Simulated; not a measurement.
# WBr6CsSc, r2SCAN with spin-orbit coupling: a self-consistent calculation at fixed positions

Program: an electronic-structure code (development build), plane waves with its own PAW datasets. The cell is a crystal's, with a point defect. It was generated, and needn't be a real material.

## Input

Lengths are in Å, energies in eV and positions fractional. Keys for the starting density, mixing and convergence are left out.

```yaml
crystal:
  lattice:
    - [-0.006556, 5.266528, 5.260602]
    - [5.274211, -0.006976, 5.261022]
    - [5.271682, 5.264419, -0.004447]
  atoms:
    - { symbol: W, position: [0.992279, 0.034942, 0.998269] }
    - { symbol: Br, position: [0.78713, 0.221047, 0.242804] }
    - { symbol: Br, position: [0.25528, 0.74892, 0.243285] }
    - { symbol: Br, position: [0.235066, 0.753931, 0.776068] }
    - { symbol: Br, position: [0.746968, 0.248151, 0.749306] }
    - { symbol: Br, position: [0.247125, 0.238938, 0.771328] }
    - { symbol: Br, position: [0.769936, 0.773186, 0.215045] }
    - { symbol: Cs, position: [0.2311, 0.254628, 0.258626] }
    - { symbol: Sc, position: [0.758913, 0.741744, 0.759387] }
kpoints:
  mp_grid: { grid: [3, 3, 3], shift: [0.0, 0.5, 0.0] }
magnetization:
  noncollinear: true
  spin_orbit: true
scf:
  occupations: { method: fermi_dirac }
hamiltonian:
  pseudopotentials: { kind: paw_fr }
  xc: r2scan
total_charge: -2
basis:
  ecutwfc: 500
```

## Result

- Free energy: -34916.1189 eV per cell, -3879.5688 eV per atom (its zero depends on the PAW datasets)
- Energy extrapolated to zero smearing: -34915.9356 eV per cell
- Valence electrons: 78
- k-points at the start of the run: 14
- Spin: spinor wavefunctions, with every site's spin moment under 0.01 μB

Electrons near each atom are the smooth valence density's integral over a sphere (radii in Å: W 1.40, Br 1.40, Cs 1.40, Sc 1.40). The spheres may overlap, only waves up to 11 Å⁻¹ are summed, and the values aren't ionic charges.

| Atom | Electrons |
|---|---|
| W 1 | 12.73 |
| Br 2 | 6.39 |
| Br 3 | 6.17 |
| Br 4 | 6.19 |
| Br 5 | 6.19 |
| Br 6 | 6.28 |
| Br 7 | 6.22 |
| Cs 8 | 6.73 |
| Sc 9 | 9.28 |

Long-wave Fourier components of the smooth valence density, as its integral over the cell times exp(-iG·r), in electrons:

| h k l | d, Å | Re | Im |
|---|---|---|---|
| 0 1 0 | 6.088 | 13.3 | 0.10 |
| 1 0 0 | 6.088 | 15.4 | 2.99 |
| 0 0 1 | 6.085 | 15.4 | 2.74 |
| 1 1 1 | 6.078 | 11.2 | -4.44 |
| 0 1 1 | 5.276 | 7.13 | -1.57 |
| 1 0 1 | 5.269 | 7.02 | -0.38 |
| 1 1 0 | 5.263 | 7.19 | -1.33 |
| 1 -1 0 | 3.732 | 12.5 | 3.48 |
| 1 0 -1 | 3.728 | 13.1 | 1.69 |
| 0 1 -1 | 3.725 | 12.5 | 0.61 |
| 1 1 2 | 3.725 | 12.4 | -1.92 |
| 1 2 1 | 3.725 | 12.1 | -2.77 |
| 2 1 1 | 3.722 | 12.4 | -1.52 |
| 1 -1 -1 | 3.182 | 4.96 | -1.15 |

A later search on this cell and these settings reached a state 133 meV per atom lower, so the state above isn't the ground state.
